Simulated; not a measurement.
# Ir3Zr, PBE: a self-consistent calculation at fixed positions

Program: an electronic-structure code (development build), plane waves with its own PAW datasets. The cell is a known structure type with other elements put in, then strained and with its atoms displaced. It was generated, and needn't be a real material.

## Input

Lengths are in Å, energies in eV and positions fractional. Keys for the starting density, mixing and convergence are left out.

```yaml
crystal:
  lattice:
    - [3.737666, 0.07514, -0.050605]
    - [0.07514, 3.767344, 0.005135]
    - [-0.050605, 0.005135, 3.855336]
  atoms:
    - { symbol: Ir, position: [0.016304, 0.481442, 0.482915] }
    - { symbol: Ir, position: [0.517087, 0.007445, 0.530604] }
    - { symbol: Ir, position: [0.496067, 0.508402, 0.003509] }
    - { symbol: Zr, position: [0.018133, 0.996993, 0.96889] }
kpoints:
  mp_grid: { grid: [5, 5, 5], shift: [0.0, 0.5, 0.0] }
magnetization:
  spin_polarized: false
scf:
  occupations: { method: fermi_dirac }
  lower_state_search: "off"
hamiltonian:
  pseudopotentials: { kind: paw }
  xc: pbe
basis:
  ecutwfc: 420
```

## Result

- Free energy: -39990.7051 eV per cell, -9997.6763 eV per atom (its zero depends on the PAW datasets)
- Energy extrapolated to zero smearing: -39990.6638 eV per cell
- Valence electrons: 63
- k-points at the start of the run: 63
- Spin: not polarised

Electrons near each atom are the smooth valence density's integral over a sphere (radii in Å: Ir 1.40, Zr 1.40). The spheres may overlap, only waves up to 11 Å⁻¹ are summed, and the values aren't ionic charges.

| Atom | Electrons |
|---|---|
| Ir 1 | 16.56 |
| Ir 2 | 16.60 |
| Ir 3 | 16.56 |
| Zr 4 | 10.97 |

Long-wave Fourier components of the smooth valence density, as its integral over the cell times exp(-iG·r), in electrons:

| h k l | d, Å | Re | Im |
|---|---|---|---|
| 0 0 1 | 3.854 | -4.30 | 2.28 |
| 0 1 0 | 3.765 | -4.33 | -1.18 |
| 1 0 0 | 3.734 | -4.44 | -1.10 |
| 1 0 -1 | 2.719 | -3.76 | 0.58 |
| 1 1 0 | 2.706 | -3.59 | 0.49 |
| 0 1 1 | 2.698 | -3.73 | 5.91 |
| 0 1 -1 | 2.689 | -3.64 | -1.87 |
| 1 0 1 | 2.647 | -4.00 | -2.23 |
| 1 -1 0 | 2.600 | -3.39 | 2.38 |
| 1 1 -1 | 2.233 | 24.2 | -1.52 |
| 1 1 1 | 2.197 | 23.3 | -1.42 |
| 1 -1 -1 | 2.177 | 22.8 | -1.77 |
| 1 -1 1 | 2.135 | 22.3 | -1.73 |
| 0 0 2 | 1.927 | 18.0 | -0.01 |

This state isn't known to be the ground state.
